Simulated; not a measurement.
# CoCa7O8, PBE +U: a self-consistent calculation at fixed positions

Program: an electronic-structure code (development build), plane waves with its own PAW datasets. The cell is a crystal's, with a point defect. It was generated, and needn't be a real material.

## Input

Lengths are in Å, energies in eV and positions fractional. Keys for the starting density, mixing and convergence are left out.

```yaml
crystal:
  lattice:
    - [0.0, 4.82291119, 4.82291119]
    - [4.82291119, 0.0, 4.82291119]
    - [4.82291119, 4.82291119, 0.0]
  atoms:
    - { symbol: Co, position: [0.0, 0.0, 0.0], spin: 5.0 }
    - { symbol: Ca, position: [0.0, 0.0, 0.5] }
    - { symbol: Ca, position: [0.0, 0.5, 0.0] }
    - { symbol: Ca, position: [0.0, 0.5, 0.5] }
    - { symbol: Ca, position: [0.5, 0.0, 0.0] }
    - { symbol: Ca, position: [0.5, 0.0, 0.5] }
    - { symbol: Ca, position: [0.5, 0.5, 0.0] }
    - { symbol: Ca, position: [0.5, 0.5, 0.5] }
    - { symbol: O, position: [0.25, 0.25, 0.25] }
    - { symbol: O, position: [0.252248558, 0.252248558, 0.747751442] }
    - { symbol: O, position: [0.252248558, 0.747751442, 0.252248558] }
    - { symbol: O, position: [0.252248558, 0.747751442, 0.747751442] }
    - { symbol: O, position: [0.747751442, 0.252248558, 0.252248558] }
    - { symbol: O, position: [0.747751442, 0.252248558, 0.747751442] }
    - { symbol: O, position: [0.747751442, 0.747751442, 0.252248558] }
    - { symbol: O, position: [0.75, 0.75, 0.75] }
kpoints:
  mp_grid: { grid: [3, 3, 3], shift: [0.0, 0.0, 0.0] }
magnetization:
  spin_polarized: true
scf:
  occupations: { method: fermi_dirac, width: 0.0342 }
hamiltonian:
  pseudopotentials: { kind: paw }
  xc: pbe
  hubbard:
    projectors: all-electron-ortho-atomic
    sites: [{ species: Co, l: d, u_eff: 5.66 }]
basis:
  ecutwfc: 420
total_charge: 2
```

## Result

- Free energy: -22419.0484 eV per cell, -1401.1905 eV per atom (its zero depends on the PAW datasets)
- Energy extrapolated to zero smearing: -22419.0313 eV per cell
- Valence electrons: 133
- k-points at the start of the run: 14 (the crystal's symmetry wasn't imposed)
- Spin: collinear
- Total spin moment of the cell: about 1.5 μB

Electrons near each atom are the smooth valence density's integral over a sphere (radii in Å: Co 1.39, Ca 1.40, O 0.95). The spheres may overlap, only waves up to 11 Å⁻¹ are summed, and the values aren't ionic charges. The spin moments are the program's own, from other spheres that don't overlap.

| Atom | Electrons | Spin moment, μB |
|---|---|---|
| Co 1 | 15.55 | 2.73 |
| Ca 2 | 8.56 | 0.00 |
| Ca 3 | 8.56 | 0.00 |
| Ca 4 | 8.56 | 0.00 |
| Ca 5 | 8.56 | 0.00 |
| Ca 6 | 8.56 | 0.00 |
| Ca 7 | 8.56 | 0.00 |
| Ca 8 | 8.59 | 0.00 |
| O 9 | 5.58 | -0.09 |
| O 10 | 5.55 | -0.18 |
| O 11 | 5.55 | -0.18 |
| O 12 | 5.55 | -0.18 |
| O 13 | 5.55 | -0.18 |
| O 14 | 5.55 | -0.18 |
| O 15 | 5.55 | -0.18 |
| O 16 | 5.58 | -0.09 |

Eigenvalues of the Hubbard occupation matrices (spin up; spin down):

- Co 1 3d: 0.98 0.98 1.00 1.00 1.00; 0.02 0.08 0.08 1.00 1.00

Long-wave Fourier components of the smooth valence density, as its integral over the cell times exp(-iG·r), in electrons:

| h k l | d, Å | Re | Im |
|---|---|---|---|
| 0 0 1 | 5.569 | 6.58 | 0.00 |
| 0 1 0 | 5.569 | 6.57 | 0.00 |
| 1 0 0 | 5.569 | 6.57 | 0.00 |
| 1 1 1 | 5.569 | 6.57 | 0.00 |
| 0 1 1 | 4.823 | 6.92 | 0.00 |
| 1 0 1 | 4.823 | 6.92 | 0.00 |
| 1 1 0 | 4.823 | 6.92 | 0.00 |
| 0 1 -1 | 3.410 | 6.83 | 0.00 |
| 1 0 -1 | 3.410 | 6.83 | 0.00 |
| 1 1 2 | 3.410 | 6.83 | 0.00 |
| 1 2 1 | 3.410 | 6.80 | 0.00 |
| 1 -1 0 | 3.410 | 6.80 | 0.00 |
| 2 1 1 | 3.410 | 6.80 | 0.00 |
| 0 1 2 | 2.908 | 6.78 | 0.00 |

This state isn't known to be the ground state.
